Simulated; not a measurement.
# Ag3SI, r2SCAN: a self-consistent calculation at fixed positions

Program: an electronic-structure code (development build), plane waves with its own PAW datasets. The cell is a slab in vacuum. It was generated, and needn't be a real material.

## Input

Lengths are in Å, energies in eV and positions fractional. Keys for the starting density, mixing and convergence are left out.

```yaml
crystal:
  lattice:
    - [4.83768, 0.0, 0.0]
    - [-0.09532, 4.815899, 0.0]
    - [0.0, 0.0, 19.70222027]
  atoms:
    - { symbol: Ag, position: [0.009905, 0.51675, 0.55059577] }
    - { symbol: Ag, position: [0.548196, 0.017077, 0.56857654] }
    - { symbol: Ag, position: [0.506921, 0.512338, 0.43883602] }
    - { symbol: S, position: [0.530184, 0.527715, 0.54987979] }
    - { symbol: I, position: [0.063594, 0.955951, 0.43142346] }
kpoints:
  mp_grid: { grid: [4, 4, 1], shift: [0.0, 0.0, 0.0] }
magnetization:
  spin_polarized: false
scf:
  occupations: { method: fermi_dirac }
  lower_state_search: "off"
hamiltonian:
  pseudopotentials: { kind: paw }
  xc: r2scan
efield:
  axis: 3
  dipole_correction: true
  amplitude: 0.279
basis:
  ecutwfc: 500
```

## Result

- Free energy: -31244.9435 eV per cell, -6248.9887 eV per atom (its zero depends on the PAW datasets)
- Energy extrapolated to zero smearing: -31244.9434 eV per cell
- Valence electrons: 80
- k-points at the start of the run: 10
- Spin: not polarised

Electrons near each atom are the smooth valence density's integral over a sphere (radii in Å: Ag 1.40, S 1.32, I 1.40). The spheres may overlap, only waves up to 11 Å⁻¹ are summed, and the values aren't ionic charges.

| Atom | Electrons |
|---|---|
| Ag 1 | 18.04 |
| Ag 2 | 17.99 |
| Ag 3 | 18.07 |
| S 4 | 5.69 |
| I 5 | 15.07 |

Long-wave Fourier components of the smooth valence density, as its integral over the cell times exp(-iG·r), in electrons:

| h k l | d, Å | Re | Im |
|---|---|---|---|
| 0 0 1 | 19.702 | -73.2 | 1.42 |
| 0 0 2 | 9.851 | 54.5 | -2.95 |
| 0 0 3 | 6.567 | -28.9 | 4.49 |
| 0 0 4 | 4.926 | 2.21 | -5.81 |
| 1 0 0 | 4.837 | -6.94 | -0.03 |
| 0 1 0 | 4.816 | -7.06 | 5.72 |
| 1 0 1 | 4.697 | 2.21 | -2.03 |
| 1 0 -1 | 4.697 | 9.96 | 2.04 |
| 0 1 1 | 4.678 | 9.46 | -4.52 |
| 0 1 -1 | 4.678 | 5.53 | -5.97 |
| 1 0 2 | 4.342 | 3.04 | 2.93 |
| 1 0 -2 | 4.342 | -10.5 | -2.85 |
| 0 1 2 | 4.327 | -11.9 | 2.76 |
| 0 1 -2 | 4.327 | -5.08 | 5.17 |

This state isn't known to be the ground state.
